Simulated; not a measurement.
# C2Re2Cl2, LDA with spin-orbit coupling: a self-consistent calculation at fixed positions

Program: an electronic-structure code (development build), plane waves with its own PAW datasets. The cell is a known structure type with other elements put in, at an estimated volume. It was generated, and needn't be a real material.

## Input

Lengths are in Å, energies in eV and positions fractional. Keys for the starting density, mixing and convergence are left out.

```yaml
crystal:
  lattice:
    - [3.61769101, 0.0, 0.0]
    - [0.0, 3.61769101, 0.0]
    - [0.0, 0.0, 6.36668577]
  atoms:
    - { symbol: C, position: [0.25, 0.25, 0.2055] }
    - { symbol: C, position: [0.75, 0.75, 0.7945] }
    - { symbol: Re, position: [0.75, 0.25, 0.0], spin: 2, spin_axis: [0.0, 0.0, 1.0] }
    - { symbol: Re, position: [0.25, 0.75, 0.0], spin: 2, spin_axis: [0.0, 0.0, 1.0] }
    - { symbol: Cl, position: [0.25, 0.25, 0.6485] }
    - { symbol: Cl, position: [0.75, 0.75, 0.3515] }
kpoints:
  mp_grid: { grid: [5, 5, 3], shift: [0.0, 0.0, 0.0] }
magnetization:
  noncollinear: true
  spin_orbit: true
scf:
  occupations: { method: fermi_dirac }
hamiltonian:
  pseudopotentials: { kind: paw_fr }
  xc: lda
basis:
  ecutwfc: 420
```

## Result

- Free energy: -23832.4723 eV per cell, -3972.0787 eV per atom (its zero depends on the PAW datasets)
- Energy extrapolated to zero smearing: -23832.3957 eV per cell
- Valence electrons: 52
- k-points at the start of the run: 12
- Spin: spinor wavefunctions, with every site's spin moment under 0.01 μB

Electrons near each atom are the smooth valence density's integral over a sphere (radii in Å: C 1.06, Re 1.40, Cl 1.28). The spheres may overlap, only waves up to 11 Å⁻¹ are summed, and the values aren't ionic charges.

| Atom | Electrons |
|---|---|
| C 1 | 3.60 |
| C 2 | 3.60 |
| Re 3 | 14.09 |
| Re 4 | 14.09 |
| Cl 5 | 6.09 |
| Cl 6 | 6.09 |

Long-wave Fourier components of the smooth valence density, as its integral over the cell times exp(-iG·r), in electrons:

| h k l | d, Å | Re | Im |
|---|---|---|---|
| 0 0 1 | 6.367 | 20.5 | 0.00 |
| 0 0 2 | 3.183 | 11.2 | 0.00 |
| 0 1 1 | 3.145 | 1.27 | 0.00 |
| 0 1 -1 | 3.145 | -1.27 | 0.00 |
| 1 0 1 | 3.145 | 1.27 | 0.00 |
| 1 0 -1 | 3.145 | -1.27 | 0.00 |
| 1 1 0 | 2.558 | 4.58 | 0.00 |
| 1 -1 0 | 2.558 | -4.58 | 0.00 |
| 0 1 2 | 2.390 | -6.28 | 0.00 |
| 0 1 -2 | 2.390 | 6.28 | 0.00 |
| 1 0 2 | 2.390 | -6.28 | 0.00 |
| 1 0 -2 | 2.390 | 6.28 | 0.00 |
| 1 1 1 | 2.374 | 13.8 | 0.00 |
| 1 1 -1 | 2.374 | 13.8 | 0.00 |

This state isn't known to be the ground state.
